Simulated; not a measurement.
# Sm2B2O6, PBE +U: a self-consistent calculation at fixed positions

Program: an electronic-structure code (development build), plane waves with its own PAW datasets. The cell is a known structure type with other elements put in, at an estimated volume. It was generated, and needn't be a real material.

## Input

Lengths are in Å, energies in eV and positions fractional. Keys for the starting density, mixing and convergence are left out.

```yaml
crystal:
  lattice:
    - [2.5557542, 4.42669568, 0.0]
    - [-2.5557542, 4.42669568, 0.0]
    - [0.0, -2.95113012, 5.64540742]
  atoms:
    - { symbol: Sm, position: [0.0, 0.0, 0.0], spin: 5.0 }
    - { symbol: Sm, position: [0.5, 0.5, 0.5], spin: -5.0 }
    - { symbol: B, position: [0.25, 0.25, 0.75], spin: 0.0 }
    - { symbol: B, position: [0.75, 0.75, 0.25], spin: 0.0 }
    - { symbol: O, position: [0.5301, 0.25, 0.75], spin: 0.0 }
    - { symbol: O, position: [0.9699, 0.5301, 0.75], spin: 0.0 }
    - { symbol: O, position: [0.25, 0.9699, 0.75], spin: 0.0 }
    - { symbol: O, position: [0.4699, 0.75, 0.25], spin: 0.0 }
    - { symbol: O, position: [0.0301, 0.4699, 0.25], spin: 0.0 }
    - { symbol: O, position: [0.75, 0.0301, 0.25], spin: 0.0 }
kpoints:
  mp_grid: { grid: [4, 4, 3], shift: [0.5, 0.5, 0.5] }
magnetization:
  spin_polarized: true
scf:
  occupations: { method: fermi_dirac }
hamiltonian:
  pseudopotentials: { kind: paw }
  xc: pbe
  hubbard:
    projectors: all-electron-ortho-atomic
    sites: [{ species: Sm, l: f, u_eff: 6.44 }]
basis:
  ecutwfc: 420
```

## Result

- Free energy: -20217.5607 eV per cell, -2021.7561 eV per atom (its zero depends on the PAW datasets)
- Energy extrapolated to zero smearing: -20217.5607 eV per cell
- Valence electrons: 74
- k-points at the start of the run: 24 (the crystal's symmetry wasn't imposed)
- Spin: collinear
- Total spin moment of the cell: about 0.0 μB

Electrons near each atom are the smooth valence density's integral over a sphere (radii in Å: Sm 1.40, B 1.15, O 0.95). The spheres may overlap, only waves up to 11 Å⁻¹ are summed, and the values aren't ionic charges. The spin moments are the program's own, from other spheres that don't overlap.

| Atom | Electrons | Spin moment, μB |
|---|---|---|
| Sm 1 | 13.64 | 4.88 |
| Sm 2 | 13.64 | -4.88 |
| B 3 | 4.67 | 0.00 |
| B 4 | 4.67 | 0.00 |
| O 5 | 5.85 | 0.00 |
| O 6 | 5.85 | 0.00 |
| O 7 | 5.85 | 0.00 |
| O 8 | 5.85 | 0.00 |
| O 9 | 5.85 | 0.00 |
| O 10 | 5.85 | 0.00 |

Long-wave Fourier components of the smooth valence density, as the integral over the cell of the density times exp(-iG·r), in electrons:

| h k l | d, Å | Re | Im |
|---|---|---|---|
| 0 1 -1 | 3.923 | 11.6 | 0.00 |
| 1 0 -1 | 3.923 | 11.6 | 0.00 |
| 1 1 0 | 3.923 | 11.6 | 0.00 |
| 0 1 1 | 3.060 | 25.6 | 0.00 |
| 1 0 1 | 3.060 | 25.6 | 0.00 |
| 1 1 -2 | 3.060 | 25.6 | 0.00 |
| 0 0 2 | 2.823 | -12.1 | 0.00 |
| 1 -1 0 | 2.556 | 5.64 | 0.00 |
| 1 2 -1 | 2.556 | 5.64 | 0.00 |
| 2 1 -1 | 2.556 | 5.65 | 0.00 |
| 1 -1 1 | 2.328 | 17.2 | 0.00 |
| 1 -1 -1 | 2.328 | -17.2 | 0.00 |
| 1 2 0 | 2.328 | 17.2 | 0.00 |
| 2 1 0 | 2.328 | -17.2 | 0.00 |

This state isn't known to be the ground state. An open f shell has many self-consistent states, and a run often ends in a higher one.
